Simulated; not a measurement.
# CoF6Zn, PBE with spin-orbit coupling: a self-consistent calculation at fixed positions

Program: an electronic-structure code (development build), plane waves with its own PAW datasets. The cell is a known structure type with other elements put in, then strained and with its atoms displaced. It was generated, and needn't be a real material.

## Input

Lengths are in Å, energies in eV and positions fractional. Keys for the starting density, mixing and convergence are left out.

```yaml
crystal:
  lattice:
    - [2.433236, 4.219241, 0.004423]
    - [-2.421246, 4.212319, 0.001161]
    - [-0.001044, -2.807598, 4.403335]
  atoms:
    - { symbol: Co, position: [0.490681, 0.537467, 0.490834], spin: 3, spin_axis: [-0.0002, -0.53762, 0.84319] }
    - { symbol: F, position: [0.23837, 0.645429, 0.766096] }
    - { symbol: F, position: [0.878351, 0.238693, 0.760686] }
    - { symbol: F, position: [0.610886, 0.885133, 0.753606] }
    - { symbol: F, position: [0.766517, 0.379267, 0.253619] }
    - { symbol: F, position: [0.106348, 0.754795, 0.249287] }
    - { symbol: F, position: [0.344971, 0.115943, 0.224454] }
    - { symbol: Zn, position: [0.003818, 0.003353, 0.002689] }
kpoints:
  mp_grid: { grid: [5, 5, 4], shift: [0.5, 0.5, 0.0] }
magnetization:
  noncollinear: true
  spin_orbit: true
scf:
  occupations: { method: methfessel_paxton, width: 0.0386 }
hamiltonian:
  pseudopotentials: { kind: paw_fr }
  xc: pbe
basis:
  ecutwfc: 420
```

## Result

- Free energy: -13291.4902 eV per cell, -1661.4363 eV per atom (its zero depends on the PAW datasets)
- Energy extrapolated to zero smearing: -13291.4904 eV per cell
- Valence electrons: 71
- k-points at the start of the run: 100
- Spin: spinor wavefunctions
- Total spin moment of the cell: about (-1.3, -0.7, 3.3) μB

Electrons near each atom are the smooth valence density's integral over a sphere (radii in Å: Co 1.39, F 0.96, Zn 1.40). The spheres may overlap, only waves up to 11 Å⁻¹ are summed, and the values aren't ionic charges. The spin moments are the program's own, under a smooth weight round each atom that overlaps its neighbours', so an atom can show some of a neighbour's spin and they needn't add up to the total.

| Atom | Electrons | Spin moment (x, y, z), μB |
|---|---|---|
| Co 1 | 17.16 | -0.98, -0.46, 2.50 |
| F 2 | 6.72 | -0.04, -0.04, 0.15 |
| F 3 | 6.71 | -0.05, -0.04, 0.14 |
| F 4 | 6.72 | -0.15, -0.07, 0.37 |
| F 5 | 6.71 | -0.10, -0.06, 0.25 |
| F 6 | 6.71 | -0.13, -0.07, 0.35 |
| F 7 | 6.76 | -0.04, -0.02, 0.11 |
| Zn 8 | 13.57 | 0.00, -0.04, 0.04 |

Long-wave Fourier components of the smooth valence density, as its integral over the cell times exp(-iG·r), in electrons:

| h k l | d, Å | Re | Im |
|---|---|---|---|
| 0 0 1 | 4.405 | -2.31 | -0.91 |
| 1 0 0 | 4.015 | -2.13 | -1.77 |
| 1 1 -1 | 4.015 | -2.88 | 1.69 |
| 0 1 0 | 4.004 | -2.35 | 3.56 |
| 1 1 0 | 3.556 | 26.3 | -4.51 |
| 1 0 -1 | 3.549 | 26.3 | 0.52 |
| 0 1 -1 | 3.546 | 26.7 | -5.15 |
| 1 0 1 | 2.602 | 14.7 | -1.49 |
| 1 1 -2 | 2.599 | 14.9 | -4.56 |
| 0 1 1 | 2.596 | 15.3 | -1.78 |
| 2 1 -1 | 2.435 | 5.09 | -3.59 |
| 1 2 -1 | 2.429 | 3.58 | -6.57 |
| 1 -1 0 | 2.427 | 4.27 | 2.51 |
| 1 1 1 | 2.241 | -4.65 | 1.67 |

This state isn't known to be the ground state.
